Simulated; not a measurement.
# Sr8H8Br7Bi, a composed functional: a self-consistent calculation at fixed positions

Program: an electronic-structure code (development build), plane waves with its own PAW datasets. The cell is a crystal's, with a point defect. It was generated, and needn't be a real material. It carries a charge of -1 e.

## Input

Lengths are in Å, energies in eV and positions fractional. Keys for the starting density, mixing and convergence are left out.

```yaml
crystal:
  lattice:
    - [8.010205, 3.947328, -0.072984]
    - [-0.091109, 8.076874, 0.018019]
    - [-0.079255, 0.017417, 7.811412]
  atoms:
    - { symbol: Sr, position: [0.968591, 0.2511, 0.20179] }
    - { symbol: Sr, position: [0.01308, 0.739378, 0.204623] }
    - { symbol: Sr, position: [0.508991, 0.951785, 0.202605] }
    - { symbol: Sr, position: [0.498594, 0.488892, 0.19371] }
    - { symbol: Sr, position: [0.230979, 0.405731, 0.805135] }
    - { symbol: Sr, position: [0.229052, 0.889887, 0.792658] }
    - { symbol: Sr, position: [0.758234, 0.085718, 0.802151] }
    - { symbol: Sr, position: [0.766046, 0.636463, 0.812106] }
    - { symbol: H, position: [0.9785, 0.002587, 0.974844] }
    - { symbol: H, position: [0.002429, 0.483521, 0.998994] }
    - { symbol: H, position: [0.472236, 0.244913, 0.982839] }
    - { symbol: H, position: [0.469979, 0.769151, 0.009783] }
    - { symbol: H, position: [0.255641, 0.118659, 0.986001] }
    - { symbol: H, position: [0.257926, 0.624903, 0.990699] }
    - { symbol: H, position: [0.715659, 0.397411, 0.01603] }
    - { symbol: H, position: [0.734122, 0.879524, 0.029826] }
    - { symbol: Br, position: [0.989201, 0.230301, 0.689945] }
    - { symbol: Br, position: [0.988101, 0.759722, 0.708744] }
    - { symbol: Br, position: [0.482307, 0.009901, 0.662119] }
    - { symbol: Bi, position: [0.470441, 0.565431, 0.696444] }
    - { symbol: Br, position: [0.254648, 0.354874, 0.288992] }
    - { symbol: Br, position: [0.255968, 0.889384, 0.279618] }
    - { symbol: Br, position: [0.764601, 0.124686, 0.291553] }
    - { symbol: Br, position: [0.753498, 0.618939, 0.31311] }
kpoints:
  mp_grid: { grid: [3, 3, 3], shift: [0.5, 0.0, 0.5] }
magnetization:
  spin_polarized: false
scf:
  occupations: { method: fermi_dirac }
  lower_state_search: "off"
hamiltonian:
  pseudopotentials: { kind: paw }
  xc:
    exchange: { pbe: { weight: 1.0, kappa: 1.144, mu: 0.1202 } }
    correlation: { pbe: { weight: 1.0, beta: 0.0695 } }
total_charge: -1
basis:
  ecutwfc: 420
```

## Result

- Free energy: -59326.2529 eV per cell, -2471.9272 eV per atom (its zero depends on the PAW datasets)
- Energy extrapolated to zero smearing: -59326.1527 eV per cell
- Valence electrons: 153
- k-points at the start of the run: 14
- Spin: not polarised

Electrons near each atom are the smooth valence density's integral over a sphere (radii in Å: Sr 1.40, H 0.66, Br 1.40, Bi 1.40). The spheres may overlap, only waves up to 11 Å⁻¹ are summed, and the values aren't ionic charges.

| Atom | Electrons |
|---|---|
| Sr 1 | 8.18 |
| Sr 2 | 8.07 |
| Sr 3 | 8.22 |
| Sr 4 | 8.11 |
| Sr 5 | 8.14 |
| Sr 6 | 8.28 |
| Sr 7 | 8.16 |
| Sr 8 | 8.15 |
| H 9 | 0.64 |
| H 10 | 0.63 |
| H 11 | 0.60 |
| H 12 | 0.62 |
| H 13 | 0.60 |
| H 14 | 0.62 |
| H 15 | 0.62 |
| H 16 | 0.64 |
| Br 17 | 6.19 |
| Br 18 | 6.32 |
| Br 19 | 6.14 |
| Bi 20 | 13.10 |
| Br 21 | 6.16 |
| Br 22 | 6.24 |
| Br 23 | 6.25 |
| Br 24 | 6.21 |

Long-wave Fourier components of the smooth valence density, as the integral over the cell of the density times exp(-iG·r), in electrons:

| h k l | d, Å | Re | Im |
|---|---|---|---|
| 1 0 0 | 8.053 | -4.22 | -1.25 |
| 0 0 1 | 7.810 | 11.9 | 6.06 |
| 0 1 0 | 7.285 | -4.00 | 8.43 |
| 1 1 0 | 7.154 | 7.90 | -3.14 |
| 1 0 -1 | 5.664 | 0.27 | 3.54 |
| 1 0 1 | 5.551 | 6.96 | -2.55 |
| 0 1 1 | 5.362 | -5.64 | -3.67 |
| 0 1 -1 | 5.293 | 6.19 | 4.08 |
| 1 1 -1 | 5.290 | 0.83 | -2.87 |
| 1 1 1 | 5.262 | -3.20 | 8.11 |
| 1 -1 0 | 4.518 | 5.26 | 8.18 |
| 2 1 0 | 4.425 | -4.02 | 1.64 |
| 1 2 0 | 4.038 | -3.94 | -1.12 |
| 2 0 0 | 4.027 | 4.99 | 7.56 |

This state isn't known to be the ground state.
